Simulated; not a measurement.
# Mn3VSe4, PBE: a self-consistent calculation at fixed positions

Program: an electronic-structure code (development build), plane waves with its own PAW datasets. The cell is a known structure type with other elements put in, then strained and with its atoms displaced. It was generated, and needn't be a real material.

## Input

Lengths are in Å, energies in eV and positions fractional. Keys for the starting density, mixing and convergence are left out.

```yaml
crystal:
  lattice:
    - [5.674749, -0.012127, 0.017871]
    - [-0.012127, 5.669598, -0.014688]
    - [0.017871, -0.014688, 5.675983]
  atoms:
    - { symbol: Mn, position: [0.00321, 0.503282, 0.50563] }
    - { symbol: Mn, position: [0.501415, 0.005899, 0.498136] }
    - { symbol: Mn, position: [0.498062, 0.495785, 0.983922] }
    - { symbol: V, position: [0.500227, 0.491924, 0.498871] }
    - { symbol: Se, position: [0.25926, 0.272387, 0.249657] }
    - { symbol: Se, position: [0.255968, 0.756595, 0.753277] }
    - { symbol: Se, position: [0.733178, 0.741244, 0.257264] }
    - { symbol: Se, position: [0.732364, 0.262183, 0.744929] }
kpoints:
  mp_grid: { grid: [3, 3, 3], shift: [0.5, 0.0, 0.5] }
magnetization:
  spin_polarized: false
scf:
  occupations: { method: fermi_dirac }
  lower_state_search: "off"
hamiltonian:
  pseudopotentials: { kind: paw }
  xc: pbe
basis:
  ecutwfc: 420
```

## Result

- Free energy: -36485.7686 eV per cell, -4560.7211 eV per atom (its zero depends on the PAW datasets)
- Energy extrapolated to zero smearing: -36485.5498 eV per cell
- Valence electrons: 122
- k-points at the start of the run: 14
- Spin: not polarised

Electrons near each atom are the smooth valence density's integral over a sphere (radii in Å: Mn 1.40, V 1.40, Se 1.40). The spheres may overlap, only waves up to 11 Å⁻¹ are summed, and the values aren't ionic charges.

| Atom | Electrons |
|---|---|
| Mn 1 | 14.45 |
| Mn 2 | 14.50 |
| Mn 3 | 14.63 |
| V 4 | 12.58 |
| Se 5 | 15.22 |
| Se 6 | 15.11 |
| Se 7 | 15.17 |
| Se 8 | 15.27 |

Long-wave Fourier components of the smooth valence density, as its integral over the cell times exp(-iG·r), in electrons:

| h k l | d, Å | Re | Im |
|---|---|---|---|
| 0 0 1 | 5.676 | -25.4 | 1.59 |
| 1 0 0 | 5.675 | -29.0 | -0.43 |
| 0 1 0 | 5.670 | -27.8 | -1.00 |
| 1 0 1 | 4.026 | -1.87 | -1.69 |
| 0 1 -1 | 4.022 | -2.05 | 0.14 |
| 1 -1 0 | 4.019 | -1.90 | -1.77 |
| 1 1 0 | 4.002 | -1.70 | 1.93 |
| 0 1 1 | 4.001 | -1.89 | 0.76 |
| 1 0 -1 | 4.000 | -1.95 | -0.88 |
| 1 -1 1 | 3.293 | 27.2 | -44.2 |
| 1 1 1 | 3.272 | 25.0 | 45.2 |
| 1 1 -1 | 3.270 | 23.3 | -47.0 |
| 1 -1 -1 | 3.268 | 19.7 | 45.3 |
| 0 0 2 | 2.838 | -3.91 | 2.34 |

This state isn't known to be the ground state.
